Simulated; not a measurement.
# BiCuCs2Br6, PBE with spin-orbit coupling: a self-consistent calculation at fixed positions

Program: an electronic-structure code (development build), plane waves with its own PAW datasets. The cell is a known structure type with other elements put in, at an estimated volume. It was generated, and needn't be a real material.

## Input

Lengths are in Å, energies in eV and positions fractional. Keys for the starting density, mixing and convergence are left out.

```yaml
crystal:
  lattice:
    - [0.0, 5.560289, 5.560289]
    - [5.560289, 0.0, 5.560289]
    - [5.560289, 5.560289, 0.0]
  atoms:
    - { symbol: Bi, position: [0.0, 0.0, 0.0] }
    - { symbol: Cu, position: [0.5, 0.5, 0.5] }
    - { symbol: Cs, position: [0.25, 0.25, 0.25] }
    - { symbol: Cs, position: [0.75, 0.75, 0.75] }
    - { symbol: Br, position: [0.25055, 0.74945, 0.25055] }
    - { symbol: Br, position: [0.25055, 0.74945, 0.74945] }
    - { symbol: Br, position: [0.74945, 0.25055, 0.74945] }
    - { symbol: Br, position: [0.74945, 0.25055, 0.25055] }
    - { symbol: Br, position: [0.25055, 0.25055, 0.74945] }
    - { symbol: Br, position: [0.74945, 0.74945, 0.25055] }
kpoints:
  mp_grid: { grid: [3, 3, 3], shift: [0.0, 0.0, 0.0] }
magnetization:
  noncollinear: true
  spin_orbit: true
scf:
  occupations: { method: fermi_dirac }
hamiltonian:
  pseudopotentials: { kind: paw_fr }
  xc: pbe
basis:
  ecutwfc: 420
```

## Result

- Free energy: -47125.6230 eV per cell, -4712.5623 eV per atom (its zero depends on the PAW datasets)
- Energy extrapolated to zero smearing: -47125.6210 eV per cell
- Valence electrons: 94
- k-points at the start of the run: 4
- Spin: spinor wavefunctions, with every site's spin moment under 0.01 μB

Electrons near each atom are the smooth valence density's integral over a sphere (radii in Å: Bi 1.40, Cu 1.40, Cs 1.40, Br 1.40). The spheres may overlap, only waves up to 11 Å⁻¹ are summed, and the values aren't ionic charges.

| Atom | Electrons |
|---|---|
| Bi 1 | 12.72 |
| Cu 2 | 18.06 |
| Cs 3 | 6.69 |
| Cs 4 | 6.69 |
| Br 5 | 6.07 |
| Br 6 | 6.07 |
| Br 7 | 6.07 |
| Br 8 | 6.07 |
| Br 9 | 6.07 |
| Br 10 | 6.07 |

Long-wave Fourier components of the smooth valence density, as its integral over the cell times exp(-iG·r), in electrons:

| h k l | d, Å | Re | Im |
|---|---|---|---|
| 1 1 1 | 6.420 | -5.26 | 0.00 |
| 0 0 1 | 6.420 | -5.26 | 0.00 |
| 0 1 0 | 6.420 | -5.26 | 0.00 |
| 1 0 0 | 6.420 | -5.26 | 0.00 |
| 0 1 1 | 5.560 | 27.7 | 0.00 |
| 1 0 1 | 5.560 | 27.7 | 0.00 |
| 1 1 0 | 5.560 | 27.7 | 0.00 |
| 1 1 2 | 3.932 | 26.5 | 0.00 |
| 1 2 1 | 3.932 | 26.5 | 0.00 |
| 1 -1 0 | 3.932 | 26.5 | 0.00 |
| 2 1 1 | 3.932 | 26.5 | 0.00 |
| 0 1 -1 | 3.932 | 26.5 | 0.00 |
| 1 0 -1 | 3.932 | 26.5 | 0.00 |
| 2 2 1 | 3.353 | -6.47 | 0.00 |

This state isn't known to be the ground state.
